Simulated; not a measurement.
# Se2HK, LDA: a self-consistent calculation at fixed positions

Program: an electronic-structure code (development build), plane waves with its own PAW datasets. The cell is a known structure type with other elements put in, then strained and with its atoms displaced. It was generated, and needn't be a real material.

## Input

Lengths are in Å, energies in eV and positions fractional. Keys for the starting density, mixing and convergence are left out.

```yaml
crystal:
  lattice:
    - [-0.052943, 3.664594, 0.048833]
    - [3.211327, -1.878151, -0.034148]
    - [-1.064714, 1.752594, -6.980582]
  atoms:
    - { symbol: Se, position: [0.785137, 0.6991, 0.197464] }
    - { symbol: Se, position: [0.222922, 0.255461, 0.821664] }
    - { symbol: H, position: [0.526932, 0.017436, 0.013841] }
    - { symbol: K, position: [0.995329, 0.514293, 0.490136] }
kpoints:
  mp_grid: { grid: [6, 6, 3], shift: [0.5, 0.5, 0.0] }
magnetization:
  spin_polarized: false
scf:
  occupations: { method: fermi_dirac }
  lower_state_search: "off"
hamiltonian:
  pseudopotentials: { kind: paw }
  xc: lda
basis:
  ecutwfc: 420
```

## Result

- Free energy: -12276.5726 eV per cell, -3069.1432 eV per atom (its zero depends on the PAW datasets)
- Energy extrapolated to zero smearing: -12276.4977 eV per cell
- Valence electrons: 42
- k-points at the start of the run: 54
- Spin: not polarised

Electrons near each atom are the smooth valence density's integral over a sphere (radii in Å: Se 1.40, H 0.66, K 1.40). The spheres may overlap, only waves up to 11 Å⁻¹ are summed, and the values aren't ionic charges.

| Atom | Electrons |
|---|---|
| Se 1 | 14.76 |
| Se 2 | 14.68 |
| H 3 | 0.37 |
| K 4 | 7.99 |

Long-wave Fourier components of the smooth valence density, as its integral over the cell times exp(-iG·r), in electrons:

| h k l | d, Å | Re | Im |
|---|---|---|---|
| 0 0 1 | 7.006 | 4.29 | -1.25 |
| 0 0 2 | 3.503 | -10.6 | 2.60 |
| 1 -1 1 | 3.166 | 5.02 | 0.93 |
| 0 1 0 | 3.151 | -8.61 | -0.12 |
| 1 0 0 | 3.111 | 9.00 | 0.15 |
| 1 -1 0 | 3.097 | 14.7 | -4.04 |
| 0 1 -1 | 3.042 | -15.4 | -5.11 |
| 1 0 1 | 2.989 | 15.7 | -2.13 |
| 0 1 1 | 2.730 | 22.1 | 1.20 |
| 1 0 -1 | 2.717 | -21.9 | -0.40 |
| 1 -1 2 | 2.711 | -22.7 | 4.31 |
| 1 -1 -1 | 2.587 | 17.2 | -1.20 |
| 0 1 -2 | 2.531 | -14.2 | -1.93 |
| 1 0 2 | 2.490 | 14.0 | -0.77 |

This state isn't known to be the ground state.
